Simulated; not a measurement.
# CRh2B2Er, LDA: a self-consistent calculation at fixed positions

Program: an electronic-structure code (development build), plane waves with its own PAW datasets. The cell is a slab in vacuum. It was generated, and needn't be a real material.

## Input

Lengths are in Å, energies in eV and positions fractional. Keys for the starting density, mixing and convergence are left out.

```yaml
crystal:
  lattice:
    - [3.775732, 0.0, 0.0]
    - [1.730926, -5.398991, 0.0]
    - [0.0, 0.0, 11.872412]
  atoms:
    - { symbol: C, position: [0.908172, 0.179136, 0.247745] }
    - { symbol: Rh, position: [0.749084, 0.512402, 0.02899] }
    - { symbol: Rh, position: [0.193799, 0.585452, 0.174206] }
    - { symbol: B, position: [0.071282, 0.91669, 0.2804] }
    - { symbol: B, position: [0.788549, 0.425327, 0.197301] }
    - { symbol: Er, position: [0.489636, 0.093879, 0.073688] }
kpoints:
  mp_grid: { grid: [5, 4, 1], shift: [0.0, 0.0, 0.0] }
magnetization:
  spin_polarized: false
scf:
  occupations: { method: fermi_dirac }
  lower_state_search: "off"
hamiltonian:
  pseudopotentials: { kind: paw }
  xc: lda
basis:
  ecutwfc: 420
```

## Result

- Free energy: -24956.4869 eV per cell, -4159.4145 eV per atom (its zero depends on the PAW datasets)
- Energy extrapolated to zero smearing: -24956.1331 eV per cell
- Valence electrons: 66
- k-points at the start of the run: 11
- Spin: not polarised

Electrons near each atom are the smooth valence density's integral over a sphere (radii in Å: C 1.06, Rh 1.40, B 1.15, Er 1.40). The spheres may overlap, only waves up to 11 Å⁻¹ are summed, and the values aren't ionic charges.

| Atom | Electrons |
|---|---|
| C 1 | 4.03 |
| Rh 2 | 16.29 |
| Rh 3 | 16.46 |
| B 4 | 2.84 |
| B 5 | 3.53 |
| Er 6 | 19.94 |

Long-wave Fourier components of the smooth valence density, as its integral over the cell times exp(-iG·r), in electrons:

| h k l | d, Å | Re | Im |
|---|---|---|---|
| 0 0 1 | 11.872 | 43.0 | -36.5 |
| 0 0 2 | 5.936 | 9.21 | -33.7 |
| 0 1 0 | 5.399 | -10.2 | -4.89 |
| 0 1 1 | 4.915 | -7.70 | -0.10 |
| 0 1 -1 | 4.915 | -6.13 | -10.4 |
| 0 1 2 | 3.994 | -1.45 | -2.11 |
| 0 1 -2 | 3.994 | 3.96 | -10.0 |
| 0 0 3 | 3.958 | 0.57 | -16.2 |
| 1 0 0 | 3.595 | -7.64 | 2.19 |
| 1 1 0 | 3.531 | -8.10 | 4.88 |
| 1 0 1 | 3.441 | -18.1 | 5.71 |
| 1 0 -1 | 3.441 | -6.44 | 6.88 |
| 1 1 1 | 3.385 | -3.13 | 0.45 |
| 1 1 -1 | 3.385 | -20.8 | 0.02 |

This state isn't known to be the ground state.
